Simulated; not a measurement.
# Ta4Ni2, a composed functional: a self-consistent calculation at fixed positions

Program: an electronic-structure code (development build), plane waves with its own PAW datasets. The cell is strained, with displaced atoms. It was generated, and needn't be a real material.

## Input

Lengths are in Å, energies in eV and positions fractional. Keys for the starting density, mixing and convergence are left out.

```yaml
crystal:
  lattice:
    - [0.032608, -0.025865, 4.884765]
    - [3.158562, -3.158467, 2.479684]
    - [3.147036, 3.179549, -2.438081]
  atoms:
    - { symbol: Ta, position: [0.623989, 0.518008, 0.80864] }
    - { symbol: Ta, position: [0.099958, 0.215276, 0.455712] }
    - { symbol: Ta, position: [0.324452, 0.485658, 0.185023] }
    - { symbol: Ta, position: [0.832379, 0.790924, 0.446297] }
    - { symbol: Ni, position: [0.206242, 0.043782, 0.969205] }
    - { symbol: Ni, position: [0.793982, 0.996256, 0.023015] }
kpoints:
  mp_grid: { grid: [5, 4, 4], shift: [0.5, 0.0, 0.5] }
magnetization:
  spin_polarized: false
scf:
  occupations: { method: fermi_dirac, width: 0.1158 }
  lower_state_search: "off"
hamiltonian:
  pseudopotentials: { kind: paw }
  xc:
    exchange: { pbe: { weight: 1.0, kappa: 1.146, mu: 0.2389 } }
    correlation: lda
basis:
  ecutwfc: 420
```

## Result

- Free energy: -51974.5140 eV per cell, -8662.4190 eV per atom (its zero depends on the PAW datasets)
- Energy extrapolated to zero smearing: -51974.3857 eV per cell
- Valence electrons: 88
- k-points at the start of the run: 40
- Spin: not polarised

Electrons near each atom are the smooth valence density's integral over a sphere (radii in Å: Ta 1.40, Ni 1.38). The spheres may overlap, only waves up to 11 Å⁻¹ are summed, and the values aren't ionic charges.

| Atom | Electrons |
|---|---|
| Ta 1 | 11.22 |
| Ta 2 | 11.38 |
| Ta 3 | 11.33 |
| Ta 4 | 11.31 |
| Ni 5 | 18.15 |
| Ni 6 | 18.21 |

Long-wave Fourier components of the smooth valence density, as its integral over the cell times exp(-iG·r), in electrons:

| h k l | d, Å | Re | Im |
|---|---|---|---|
| 0 0 1 | 4.476 | 20.2 | -4.84 |
| 0 1 0 | 4.446 | 16.6 | -3.78 |
| 1 1 0 | 3.886 | 2.78 | -1.04 |
| 1 1 -1 | 3.883 | -2.38 | -2.24 |
| 1 0 0 | 3.843 | 9.48 | 0.77 |
| 1 0 -1 | 3.837 | 0.38 | 2.30 |
| 0 1 -1 | 3.156 | 18.9 | -2.71 |
| 0 1 1 | 3.152 | 18.5 | -3.68 |
| 1 2 0 | 2.455 | -13.8 | -2.04 |
| 1 1 1 | 2.455 | 21.9 | 3.79 |
| 1 2 -1 | 2.455 | 11.6 | 0.82 |
| 1 1 -2 | 2.452 | -19.3 | 1.97 |
| 1 0 1 | 2.445 | -4.48 | -4.69 |
| 2 1 -1 | 2.442 | -4.27 | 7.39 |

This state isn't known to be the ground state.
